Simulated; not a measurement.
# CsCP2Ge7, a composed functional: a self-consistent calculation at fixed positions

Program: an electronic-structure code (development build), plane waves with its own PAW datasets. The cell is disordered. It was generated, and needn't be a real material.

## Input

Lengths are in Å, energies in eV and positions fractional. Keys for the starting density, mixing and convergence are left out.

```yaml
crystal:
  lattice:
    - [6.363702, -0.820966, -0.030044]
    - [0.303853, 5.84924, 0.027028]
    - [0.545084, -0.016501, 6.763556]
  atoms:
    - { symbol: Cs, position: [0.347835, 0.988343, 0.22727] }
    - { symbol: C, position: [0.85652, 0.649172, 0.18214] }
    - { symbol: P, position: [0.818301, 0.296962, 0.99074] }
    - { symbol: P, position: [0.946967, 0.904214, 0.917815] }
    - { symbol: Ge, position: [0.211803, 0.24578, 0.785881] }
    - { symbol: Ge, position: [0.849687, 0.196716, 0.365045] }
    - { symbol: Ge, position: [0.548661, 0.50325, 0.435961] }
    - { symbol: Ge, position: [0.864263, 0.790616, 0.556594] }
    - { symbol: Ge, position: [0.602368, 0.105155, 0.703388] }
    - { symbol: Ge, position: [0.23901, 0.697726, 0.686983] }
    - { symbol: Ge, position: [0.605184, 0.635455, 0.880506] }
kpoints:
  mp_grid: { grid: [3, 3, 3], shift: [0.5, 0.0, 0.5] }
magnetization:
  spin_polarized: false
scf:
  occupations: { method: fermi_dirac, width: 0.0986 }
  lower_state_search: "off"
hamiltonian:
  pseudopotentials: { kind: paw }
  xc: { exchange: r2scan, correlation: pbesol }
basis:
  ecutwfc: 500
```

## Result

- Free energy: -37619.5199 eV per cell, -3419.9564 eV per atom (its zero depends on the PAW datasets)
- Energy extrapolated to zero smearing: -37619.4358 eV per cell
- Valence electrons: 121
- k-points at the start of the run: 14
- Spin: not polarised

Electrons near each atom are the smooth valence density's integral over a sphere (radii in Å: Cs 1.40, C 1.06, P 1.39, Ge 1.40). The spheres may overlap, only waves up to 11 Å⁻¹ are summed, and the values aren't ionic charges.

| Atom | Electrons |
|---|---|
| Cs 1 | 6.72 |
| C 2 | 3.17 |
| P 3 | 4.36 |
| P 4 | 4.44 |
| Ge 5 | 12.68 |
| Ge 6 | 12.71 |
| Ge 7 | 12.69 |
| Ge 8 | 12.85 |
| Ge 9 | 12.76 |
| Ge 10 | 12.71 |
| Ge 11 | 12.71 |

Long-wave Fourier components of the smooth valence density, as its integral over the cell times exp(-iG·r), in electrons:

| h k l | d, Å | Re | Im |
|---|---|---|---|
| 0 0 1 | 6.766 | -18.5 | 27.1 |
| 1 0 0 | 6.379 | -8.77 | 16.1 |
| 0 1 0 | 5.840 | -0.89 | 3.37 |
| 1 0 1 | 4.828 | 12.1 | -15.3 |
| 1 -1 0 | 4.483 | 12.0 | 0.98 |
| 1 0 -1 | 4.475 | -13.7 | -1.23 |
| 0 1 1 | 4.447 | -7.92 | -1.42 |
| 0 1 -1 | 4.394 | 7.91 | -3.09 |
| 1 1 0 | 4.151 | 10.7 | -0.13 |
| 1 -1 1 | 3.815 | -2.19 | 5.25 |
| 1 -1 -1 | 3.663 | 6.32 | -3.80 |
| 1 1 1 | 3.634 | -28.0 | -27.8 |
| 1 1 -1 | 3.450 | 0.67 | -4.48 |
| 0 0 2 | 3.383 | -12.6 | 11.8 |

This state isn't known to be the ground state.
